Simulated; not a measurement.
# Al2F6, r2SCAN: a self-consistent calculation at fixed positions

Program: an electronic-structure code (development build), plane waves with its own PAW datasets. The cell matches entry 1000467 of the Crystallography Open Database, at 1.046 times its volume per atom.

## Input

Lengths are in Å, energies in eV and positions fractional. Keys for the starting density, mixing and convergence are left out.

```yaml
crystal:
  lattice:
    - [2.50253322, 1.44483543, 4.21147333]
    - [-2.50253322, 1.44483543, 4.21147333]
    - [0.0, -2.88968102, 4.21147333]
  atoms:
    - { symbol: Al, position: [0.0, 0.0, 0.0] }
    - { symbol: Al, position: [0.5, 0.5, 0.5] }
    - { symbol: F, position: [0.6775, 0.8225, 0.25] }
    - { symbol: F, position: [0.25, 0.6775, 0.8225] }
    - { symbol: F, position: [0.8225, 0.25, 0.6775] }
    - { symbol: F, position: [0.3225, 0.1775, 0.75] }
    - { symbol: F, position: [0.75, 0.3225, 0.1775] }
    - { symbol: F, position: [0.1775, 0.75, 0.3225] }
kpoints:
  mp_grid: { grid: [5, 5, 5], shift: [0.0, 0.0, 0.0] }
magnetization:
  spin_polarized: false
scf:
  occupations: { method: fermi_dirac, width: 0.0155 }
  lower_state_search: "off"
hamiltonian:
  pseudopotentials: { kind: paw }
  xc: r2scan
basis:
  ecutwfc: 500
```

## Result

- Free energy: -5952.8515 eV per cell, -744.1064 eV per atom (its zero depends on the PAW datasets)
- Energy extrapolated to zero smearing: -5952.8515 eV per cell
- Valence electrons: 48
- k-points at the start of the run: 19
- Spin: not polarised

Electrons near each atom are the smooth valence density's integral over a sphere (radii in Å: Al 1.40, F 0.96). The spheres may overlap, only waves up to 11 Å⁻¹ are summed, and the values aren't ionic charges.

| Atom | Electrons |
|---|---|
| Al 1 | 4.27 |
| Al 2 | 4.27 |
| F 3 | 6.84 |
| F 4 | 6.84 |
| F 5 | 6.84 |
| F 6 | 6.84 |
| F 7 | 6.84 |
| F 8 | 6.84 |

Long-wave Fourier components of the smooth valence density, as its integral over the cell times exp(-iG·r), in electrons:

| h k l | d, Å | Re | Im |
|---|---|---|---|
| 1 0 1 | 3.574 | 10.7 | 0.00 |
| 1 1 0 | 3.574 | 10.7 | 0.00 |
| 0 1 1 | 3.574 | 10.7 | 0.00 |
| 1 1 2 | 2.553 | -7.76 | 0.00 |
| 2 1 1 | 2.553 | -7.76 | 0.00 |
| 1 2 1 | 2.553 | -7.76 | 0.00 |
| 0 1 -1 | 2.502 | -11.5 | 0.00 |
| 1 0 -1 | 2.502 | -11.5 | 0.00 |
| 1 -1 0 | 2.502 | -11.5 | 0.00 |
| 2 1 0 | 2.151 | 14.5 | 0.00 |
| 1 0 2 | 2.151 | 14.5 | 0.00 |
| 0 1 2 | 2.151 | -14.5 | 0.00 |
| 1 2 0 | 2.151 | -14.5 | 0.00 |
| 2 0 1 | 2.151 | -14.5 | 0.00 |

This state isn't known to be the ground state.
